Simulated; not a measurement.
# Ir4Cm2, PBE: a self-consistent calculation at fixed positions

Program: an electronic-structure code (development build), plane waves with its own PAW datasets. The cell is strained, with displaced atoms. It was generated, and needn't be a real material.

## Input

Lengths are in Å, energies in eV and positions fractional. Keys for the starting density, mixing and convergence are left out.

```yaml
crystal:
  lattice:
    - [-0.011284, 3.756449, 3.796941]
    - [3.665275, 0.067876, 3.717781]
    - [3.77654, 3.788554, -0.043389]
  atoms:
    - { symbol: Ir, position: [0.608124, 0.645513, 0.629515] }
    - { symbol: Ir, position: [0.142674, 0.60712, 0.625296] }
    - { symbol: Ir, position: [0.607456, 0.627655, 0.127998] }
    - { symbol: Ir, position: [0.635425, 0.135405, 0.60806] }
    - { symbol: Cm, position: [0.975423, 0.998083, 0.014289] }
    - { symbol: Cm, position: [0.253808, 0.263074, 0.251403] }
kpoints:
  mp_grid: { grid: [4, 4, 4], shift: [0.0, 0.0, 0.0] }
magnetization:
  spin_polarized: true
scf:
  occupations: { method: tetrahedron }
hamiltonian:
  pseudopotentials: { kind: paw }
  xc: pbe
basis:
  ecutwfc: 420
```

## Result

- Free energy: -80133.4142 eV per cell, -13355.5690 eV per atom (its zero depends on the PAW datasets)
- Valence electrons: 104
- k-points at the start of the run: 36
- Spin: collinear
- Total spin moment of the cell: about 0.0 μB

Electrons near each atom are the smooth valence density's integral over a sphere (radii in Å: Ir 1.40, Cm 1.40). The spheres may overlap, only waves up to 11 Å⁻¹ are summed, and the values aren't ionic charges. The spin moments are the program's own, from other spheres that don't overlap.

| Atom | Electrons | Spin moment, μB |
|---|---|---|
| Ir 1 | 16.25 | -0.01 |
| Ir 2 | 16.24 | 0.00 |
| Ir 3 | 16.23 | 0.01 |
| Ir 4 | 16.29 | 0.00 |
| Cm 5 | 15.56 | -6.56 |
| Cm 6 | 15.57 | 6.53 |

Long-wave Fourier components of the smooth valence density, as its integral over the cell times exp(-iG·r), in electrons:

| h k l | d, Å | Re | Im |
|---|---|---|---|
| 0 0 1 | 4.399 | -6.53 | 3.42 |
| 1 0 0 | 4.348 | -8.31 | 5.03 |
| 1 1 1 | 4.332 | -3.12 | -5.51 |
| 0 1 0 | 4.228 | -6.68 | 5.25 |
| 1 1 0 | 3.777 | 2.31 | 3.15 |
| 1 0 1 | 3.737 | 1.65 | 1.06 |
| 0 1 1 | 3.724 | -0.61 | 0.36 |
| 1 0 -1 | 2.697 | 16.5 | 1.42 |
| 1 1 2 | 2.674 | 16.6 | -0.24 |
| 2 1 1 | 2.670 | 16.2 | 2.10 |
| 0 1 -1 | 2.643 | 16.4 | 1.83 |
| 1 2 1 | 2.610 | 16.0 | 2.90 |
| 1 -1 0 | 2.603 | 15.9 | 6.59 |
| 2 1 0 | 2.294 | 15.6 | 20.9 |

This state isn't known to be the ground state. An open f shell has many self-consistent states, and a run often ends in a higher one.
